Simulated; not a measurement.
# Lu2Si2F8, PBEsol: a self-consistent calculation at fixed positions

Program: an electronic-structure code (development build), plane waves with its own PAW datasets. The cell is a slab in vacuum. It was generated, and needn't be a real material.

## Input

Lengths are in Å, energies in eV and positions fractional. Keys for the starting density, mixing and convergence are left out.

```yaml
crystal:
  lattice:
    - [3.800305, 0.0, 0.0]
    - [-0.005595, -5.101359, 0.0]
    - [0.0, 0.0, 23.84346406]
  atoms:
    - { symbol: Lu, position: [0.694146, 0.029322, 0.59919714] }
    - { symbol: Lu, position: [0.698563, 0.469132, 0.40776666] }
    - { symbol: Si, position: [0.253271, 0.479937, 0.55265156] }
    - { symbol: Si, position: [0.217717, 0.930321, 0.44949145] }
    - { symbol: F, position: [0.213741, 0.767436, 0.60237107] }
    - { symbol: F, position: [0.266116, 0.223147, 0.40028276] }
    - { symbol: F, position: [0.226997, 0.6153, 0.47907385] }
    - { symbol: F, position: [0.240281, 0.134535, 0.52278399] }
    - { symbol: F, position: [0.207786, 0.299892, 0.62218515] }
    - { symbol: F, position: [0.226136, 0.727894, 0.37781485] }
    - { symbol: F, position: [0.746624, 0.461584, 0.55034472] }
    - { symbol: F, position: [0.726226, 0.946759, 0.45047833] }
kpoints:
  mp_grid: { grid: [5, 4, 1], shift: [0.0, 0.0, 0.0] }
magnetization:
  spin_polarized: false
scf:
  occupations: { method: fermi_dirac }
hamiltonian:
  pseudopotentials: { kind: paw }
  xc: pbesol
basis:
  ecutwfc: 420
```

## Result

- Free energy: -36869.3777 eV per cell, -3072.4481 eV per atom (its zero depends on the PAW datasets)
- Energy extrapolated to zero smearing: -36869.2846 eV per cell
- Valence electrons: 114
- k-points at the start of the run: 11
- Spin: not polarised

Electrons near each atom are the smooth valence density's integral over a sphere (radii in Å: Lu 1.40, Si 1.40, F 0.96). The spheres may overlap, only waves up to 11 Å⁻¹ are summed, and the values aren't ionic charges.

| Atom | Electrons |
|---|---|
| Lu 1 | 22.77 |
| Lu 2 | 22.87 |
| Si 3 | 4.66 |
| Si 4 | 4.69 |
| F 5 | 6.75 |
| F 6 | 6.77 |
| F 7 | 6.83 |
| F 8 | 6.75 |
| F 9 | 6.72 |
| F 10 | 6.70 |
| F 11 | 6.77 |
| F 12 | 6.77 |

Long-wave Fourier components of the smooth valence density, as its integral over the cell times exp(-iG·r), in electrons:

| h k l | d, Å | Re | Im |
|---|---|---|---|
| 0 0 1 | 23.843 | -96.6 | 1.15 |
| 0 0 2 | 11.922 | 52.0 | -1.12 |
| 0 0 3 | 7.948 | 0.25 | -0.45 |
| 0 0 4 | 5.961 | -39.6 | 2.83 |
| 0 1 0 | 5.101 | -1.94 | -6.97 |
| 0 1 1 | 4.989 | 5.89 | 24.3 |
| 0 1 -1 | 4.989 | -2.00 | -12.8 |
| 0 0 5 | 4.769 | 53.6 | -4.68 |
| 0 1 2 | 4.690 | -7.44 | -31.9 |
| 0 1 -2 | 4.690 | 3.60 | 26.9 |
| 0 1 3 | 4.293 | 5.99 | 26.6 |
| 0 1 -3 | 4.293 | -2.48 | -29.6 |
| 0 0 6 | 3.974 | -42.0 | 4.78 |
| 0 1 4 | 3.876 | -3.23 | -10.7 |

This state isn't known to be the ground state.
